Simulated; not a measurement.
# Se4Rh2Ni, r2SCAN +U: a self-consistent calculation at fixed positions

Program: an electronic-structure code (development build), plane waves with its own PAW datasets. The cell matches entry 4344329 of the Crystallography Open Database, at 1.046 times its volume per atom.

## Input

Lengths are in Å, energies in eV and positions fractional. Keys for the starting density, mixing and convergence are left out.

```yaml
crystal:
  lattice:
    - [6.25227994, 1.85218337, 0.0]
    - [6.25227994, -1.85218337, 0.0]
    - [3.0292545, 0.0, -5.61184506]
  atoms:
    - { symbol: Se, position: [0.118, 0.118, 0.545] }
    - { symbol: Se, position: [0.882, 0.882, 0.455] }
    - { symbol: Se, position: [0.634, 0.634, 0.019] }
    - { symbol: Se, position: [0.366, 0.366, 0.981] }
    - { symbol: Rh, position: [0.734, 0.734, 0.288] }
    - { symbol: Rh, position: [0.266, 0.266, 0.712] }
    - { symbol: Ni, position: [0.0, 0.0, 0.0] }
kpoints:
  mp_grid: { grid: [5, 5, 3], shift: [0.0, 0.0, 0.0] }
magnetization:
  spin_polarized: false
scf:
  occupations: { method: cold, width: 0.0114 }
  lower_state_search: "off"
hamiltonian:
  pseudopotentials: { kind: paw }
  xc: r2scan
  hubbard:
    projectors: all-electron-ortho-atomic
    sites: [{ species: Ni, l: d, u: 3.71, j: 0.84 }]
basis:
  ecutwfc: 500
```

## Result

- Free energy: -40589.8615 eV per cell, -5798.5516 eV per atom (its zero depends on the PAW datasets)
- Energy extrapolated to zero smearing: -40589.8615 eV per cell
- Valence electrons: 116
- k-points at the start of the run: 24
- Spin: not polarised

Electrons near each atom are the smooth valence density's integral over a sphere (radii in Å: Se 1.40, Rh 1.40, Ni 1.38). The spheres may overlap, only waves up to 11 Å⁻¹ are summed, and the values aren't ionic charges.

| Atom | Electrons |
|---|---|
| Se 1 | 15.14 |
| Se 2 | 15.14 |
| Se 3 | 15.08 |
| Se 4 | 15.08 |
| Rh 5 | 16.36 |
| Rh 6 | 16.36 |
| Ni 7 | 17.61 |

Eigenvalues of the Hubbard occupation matrices (for one spin):

- Ni 7 3d: 0.75 0.77 0.97 0.97 0.98

Long-wave Fourier components of the smooth valence density, as its integral over the cell times exp(-iG·r), in electrons:

| h k l | d, Å | Re | Im |
|---|---|---|---|
| 0 0 1 | 5.612 | 10.4 | 0.00 |
| 1 1 0 | 5.502 | -12.9 | 0.00 |
| 1 1 1 | 5.422 | 16.4 | 0.00 |
| 0 1 0 | 3.511 | 13.8 | 0.00 |
| 1 0 0 | 3.511 | 13.8 | 0.00 |
| 1 1 -1 | 3.235 | 15.7 | 0.00 |
| 0 1 1 | 3.203 | 11.7 | 0.00 |
| 1 0 1 | 3.203 | 11.7 | 0.00 |
| 1 1 2 | 3.186 | 17.5 | 0.00 |
| 2 2 1 | 3.126 | 18.6 | 0.00 |
| 0 0 2 | 2.806 | 32.9 | 0.00 |
| 0 1 -1 | 2.792 | -39.8 | 0.00 |
| 1 0 -1 | 2.792 | -39.8 | 0.00 |
| 2 2 0 | 2.751 | -8.72 | 0.00 |

This state isn't known to be the ground state.
